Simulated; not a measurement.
# Lu6Sb2Fe, a composed functional: a self-consistent calculation at fixed positions

Program: an electronic-structure code (development build), plane waves with its own PAW datasets. The cell is strained, with displaced atoms. It was generated, and needn't be a real material.

## Input

Lengths are in Å, energies in eV and positions fractional. Keys for the starting density, mixing and convergence are left out.

```yaml
crystal:
  lattice:
    - [8.068112, 0.013349, 0.010269]
    - [-4.022496, 6.911416, -0.023515]
    - [0.00529, -0.010933, 4.128967]
  atoms:
    - { symbol: Lu, position: [0.590572, 0.976041, 0.469421] }
    - { symbol: Lu, position: [0.367905, 0.353627, 0.501139] }
    - { symbol: Lu, position: [0.946859, 0.574788, 0.512637] }
    - { symbol: Sb, position: [0.37488, 0.690004, 0.963764] }
    - { symbol: Sb, position: [0.69295, 0.355246, 0.989312] }
    - { symbol: Lu, position: [0.245628, 0.991601, 0.087888] }
    - { symbol: Lu, position: [0.735196, 0.728799, 0.056215] }
    - { symbol: Lu, position: [0.004684, 0.24042, 0.967338] }
    - { symbol: Fe, position: [0.000373, 0.026062, 0.502246] }
kpoints:
  mp_grid: { grid: [3, 3, 4], shift: [0.0, 0.0, 0.5] }
magnetization:
  spin_polarized: false
scf:
  occupations: { method: fermi_dirac, width: 0.0369 }
  lower_state_search: "off"
hamiltonian:
  pseudopotentials: { kind: paw }
  xc: { exchange: pbe, correlation: pbe }
basis:
  ecutwfc: 420
```

## Result

- Free energy: -105846.5129 eV per cell, -11760.7237 eV per atom (its zero depends on the PAW datasets)
- Energy extrapolated to zero smearing: -105846.4954 eV per cell
- Valence electrons: 196
- k-points at the start of the run: 18
- Spin: not polarised

Electrons near each atom are the smooth valence density's integral over a sphere (radii in Å: Lu 1.40, Sb 1.40, Fe 1.40). The spheres may overlap, only waves up to 11 Å⁻¹ are summed, and the values aren't ionic charges.

| Atom | Electrons |
|---|---|
| Lu 1 | 22.87 |
| Lu 2 | 22.86 |
| Lu 3 | 22.89 |
| Sb 4 | 13.32 |
| Sb 5 | 13.38 |
| Lu 6 | 22.89 |
| Lu 7 | 22.97 |
| Lu 8 | 22.96 |
| Fe 9 | 15.64 |

Long-wave Fourier components of the smooth valence density, as its integral over the cell times exp(-iG·r), in electrons:

| h k l | d, Å | Re | Im |
|---|---|---|---|
| 1 0 0 | 6.980 | 9.18 | 5.23 |
| 1 -1 0 | 6.960 | 16.7 | -1.16 |
| 0 1 0 | 6.918 | 11.3 | -3.93 |
| 0 0 1 | 4.129 | 4.30 | -12.0 |
| 2 -1 0 | 4.034 | -1.86 | -15.0 |
| 1 1 0 | 4.010 | -24.8 | -23.8 |
| 1 -2 0 | 3.998 | -7.69 | 20.3 |
| 1 -1 1 | 3.559 | -6.66 | -2.16 |
| 1 0 -1 | 3.554 | 5.34 | -5.43 |
| 0 1 -1 | 3.554 | -6.90 | 21.7 |
| 1 0 1 | 3.553 | 3.89 | 8.10 |
| 1 -1 -1 | 3.543 | 17.3 | 8.25 |
| 0 1 1 | 3.537 | 11.4 | -7.84 |
| 2 0 0 | 3.490 | 7.22 | 11.0 |

This state isn't known to be the ground state.
